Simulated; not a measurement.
# HfGe2Rh2, PBE: a self-consistent calculation at fixed positions

Program: an electronic-structure code (development build), plane waves with its own PAW datasets. The cell is a known structure type with other elements put in, then strained and with its atoms displaced. It was generated, and needn't be a real material.

## Input

Lengths are in Å, energies in eV and positions fractional. Keys for the starting density, mixing and convergence are left out.

```yaml
crystal:
  lattice:
    - [-0.034746, 4.033429, 0.033003]
    - [4.079735, -0.034746, -0.016355]
    - [2.041709, 1.960568, -4.691904]
  atoms:
    - { symbol: Hf, position: [0.963621, 0.986101, 0.046433] }
    - { symbol: Ge, position: [0.408843, 0.399205, 0.223214] }
    - { symbol: Ge, position: [0.622505, 0.611375, 0.761216] }
    - { symbol: Rh, position: [0.749388, 0.287407, 0.482529] }
    - { symbol: Rh, position: [0.198507, 0.76472, 0.524298] }
kpoints:
  mp_grid: { grid: [5, 5, 4], shift: [0.5, 0.5, 0.0] }
magnetization:
  spin_polarized: false
scf:
  occupations: { method: fermi_dirac, width: 0.0261 }
  lower_state_search: "off"
hamiltonian:
  pseudopotentials: { kind: paw }
  xc: pbe
basis:
  ecutwfc: 420
```

## Result

- Free energy: -37118.5765 eV per cell, -7423.7153 eV per atom (its zero depends on the PAW datasets)
- Energy extrapolated to zero smearing: -37118.5738 eV per cell
- Valence electrons: 88
- k-points at the start of the run: 51
- Spin: not polarised

Electrons near each atom are the smooth valence density's integral over a sphere (radii in Å: Hf 1.40, Ge 1.40, Rh 1.40). The spheres may overlap, only waves up to 11 Å⁻¹ are summed, and the values aren't ionic charges.

| Atom | Electrons |
|---|---|
| Hf 1 | 23.82 |
| Ge 2 | 13.83 |
| Ge 3 | 13.97 |
| Rh 4 | 16.72 |
| Rh 5 | 16.74 |

Long-wave Fourier components of the smooth valence density, as its integral over the cell times exp(-iG·r), in electrons:

| h k l | d, Å | Re | Im |
|---|---|---|---|
| 0 0 1 | 4.700 | -4.21 | -5.48 |
| 0 1 1 | 3.753 | 2.41 | -3.95 |
| 0 1 0 | 3.731 | 0.74 | 2.58 |
| 1 0 0 | 3.728 | 6.20 | 6.77 |
| 1 0 1 | 3.684 | 3.47 | -0.57 |
| 1 -1 0 | 2.893 | 16.0 | -5.61 |
| 1 1 1 | 2.844 | 14.8 | -0.71 |
| 0 1 2 | 2.494 | 27.2 | -7.21 |
| 1 0 -1 | 2.494 | 16.9 | 5.24 |
| 1 -1 -1 | 2.483 | 31.9 | 12.1 |
| 0 1 -1 | 2.475 | 26.3 | 4.31 |
| 1 0 2 | 2.455 | 22.5 | -5.43 |
| 1 -1 1 | 2.445 | 33.4 | 3.07 |
| 1 1 0 | 2.439 | 34.9 | 4.09 |

This state isn't known to be the ground state.
